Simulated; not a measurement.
# NiF3Tl, PBE +U: a self-consistent calculation at fixed positions

Program: an electronic-structure code (development build), plane waves with its own PAW datasets. The cell is a known structure type with other elements put in, at an estimated volume. It was generated, and needn't be a real material.

## Input

Lengths are in Å, energies in eV and positions fractional. Keys for the starting density, mixing and convergence are left out.

```yaml
crystal:
  lattice:
    - [3.95292467, 0.0, 0.0]
    - [0.0, 3.95292467, 0.0]
    - [0.0, 0.0, 3.95292467]
  atoms:
    - { symbol: Ni, position: [0.0, 0.0, 0.0], spin: 2.0 }
    - { symbol: F, position: [0.5, 0.0, 0.0] }
    - { symbol: F, position: [0.0, 0.5, 0.0] }
    - { symbol: F, position: [0.0, 0.0, 0.5] }
    - { symbol: Tl, position: [0.5, 0.5, 0.5] }
kpoints:
  mp_grid: { grid: [5, 5, 5], shift: [0.5, 0.5, 0.5] }
magnetization:
  spin_polarized: true
scf:
  occupations: { method: gaussian, width: 0.0271 }
hamiltonian:
  pseudopotentials: { kind: paw }
  xc: pbe
  hubbard:
    projectors: all-electron-ortho-atomic
    sites: [{ species: Ni, l: d, u_eff: 1.65 }]
basis:
  ecutwfc: 420
```

## Result

- Free energy: -19708.4896 eV per cell, -3941.6979 eV per atom (its zero depends on the PAW datasets)
- Energy extrapolated to zero smearing: -19708.4896 eV per cell
- Valence electrons: 52
- k-points at the start of the run: 10
- Spin: collinear
- Total spin moment of the cell: about 2.0 μB

Electrons near each atom are the smooth valence density's integral over a sphere (radii in Å: Ni 1.38, F 0.96, Tl 1.40). The spheres may overlap, only waves up to 11 Å⁻¹ are summed, and the values aren't ionic charges. The spin moments are the program's own, from other spheres that don't overlap.

| Atom | Electrons | Spin moment, μB |
|---|---|---|
| Ni 1 | 17.80 | 1.70 |
| F 2 | 6.74 | 0.07 |
| F 3 | 6.74 | 0.07 |
| F 4 | 6.74 | 0.07 |
| Tl 5 | 11.19 | 0.00 |

Eigenvalues of the Hubbard occupation matrices (spin up; spin down):

- Ni 1 3d: 1.00 1.00 1.00 1.00 1.00; 0.13 0.13 1.00 1.00 1.00

Long-wave Fourier components of the smooth valence density, as its integral over the cell times exp(-iG·r), in electrons:

| h k l | d, Å | Re | Im |
|---|---|---|---|
| 0 0 1 | 3.953 | 12.2 | 0.00 |
| 0 1 0 | 3.953 | 12.2 | 0.00 |
| 1 0 0 | 3.953 | 12.2 | 0.00 |
| 0 1 1 | 2.795 | 14.1 | 0.00 |
| 0 1 -1 | 2.795 | 14.1 | 0.00 |
| 1 0 1 | 2.795 | 14.1 | 0.00 |
| 1 0 -1 | 2.795 | 14.1 | 0.00 |
| 1 1 0 | 2.795 | 14.1 | 0.00 |
| 1 -1 0 | 2.795 | 14.1 | 0.00 |
| 1 1 1 | 2.282 | -6.94 | 0.00 |
| 1 1 -1 | 2.282 | -6.94 | 0.00 |
| 1 -1 1 | 2.282 | -6.94 | 0.00 |
| 1 -1 -1 | 2.282 | -6.94 | 0.00 |
| 0 0 2 | 1.976 | 26.0 | 0.00 |

This state isn't known to be the ground state.
